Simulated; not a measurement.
# CaI2, r2SCAN with spin-orbit coupling: a self-consistent calculation at fixed positions

Program: an electronic-structure code (development build), plane waves with its own PAW datasets. The cell is strained, with displaced atoms. It was generated, and needn't be a real material.

## Input

Lengths are in Å, energies in eV and positions fractional. Keys for the starting density, mixing and convergence are left out.

```yaml
crystal:
  lattice:
    - [2.201003, 3.901653, -0.046677]
    - [-2.303941, 3.961084, -0.021008]
    - [-0.039878, -0.06071, 6.870592]
  atoms:
    - { symbol: Ca, position: [0.994115, 0.990412, 2.6e-05] }
    - { symbol: I, position: [0.32732, 0.340006, 0.256062] }
    - { symbol: I, position: [0.653738, 0.686687, 0.768676] }
kpoints:
  mp_grid: { grid: [5, 5, 3], shift: [0.5, 0.0, 0.0] }
magnetization:
  noncollinear: true
  spin_orbit: true
scf:
  occupations: { method: methfessel_paxton, width: 0.1896 }
hamiltonian:
  pseudopotentials: { kind: paw_fr }
  xc: r2scan
basis:
  ecutwfc: 500
```

## Result

- Free energy: -16858.6080 eV per cell, -5619.5360 eV per atom (its zero depends on the PAW datasets)
- Energy extrapolated to zero smearing: -16858.6080 eV per cell
- Valence electrons: 44
- k-points at the start of the run: 38
- Spin: spinor wavefunctions, with every site's spin moment under 0.01 μB

Electrons near each atom are the smooth valence density's integral over a sphere (radii in Å: Ca 1.40, I 1.40). The spheres may overlap, only waves up to 11 Å⁻¹ are summed, and the values aren't ionic charges.

| Atom | Electrons |
|---|---|
| Ca 1 | 8.38 |
| I 2 | 15.15 |
| I 3 | 15.18 |

Long-wave Fourier components of the smooth valence density, as its integral over the cell times exp(-iG·r), in electrons:

| h k l | d, Å | Re | Im |
|---|---|---|---|
| 0 0 1 | 6.870 | 9.69 | -0.13 |
| 0 1 0 | 3.953 | -4.73 | 1.38 |
| 1 1 0 | 3.930 | -6.12 | 0.97 |
| 1 0 0 | 3.864 | -6.03 | -0.51 |
| 1 1 -1 | 3.437 | -13.7 | -0.44 |
| 0 0 2 | 3.435 | -16.0 | 3.48 |
| 0 1 1 | 3.428 | -14.0 | 3.67 |
| 0 1 -1 | 3.424 | 25.7 | 0.25 |
| 1 0 -1 | 3.395 | 24.6 | 2.78 |
| 1 1 1 | 3.385 | 24.6 | -1.31 |
| 1 0 1 | 3.341 | -13.3 | 0.57 |
| 1 1 -2 | 2.609 | 12.7 | 1.52 |
| 0 1 2 | 2.595 | 11.5 | -1.31 |
| 1 0 -2 | 2.591 | 15.1 | 2.38 |

This state isn't known to be the ground state.
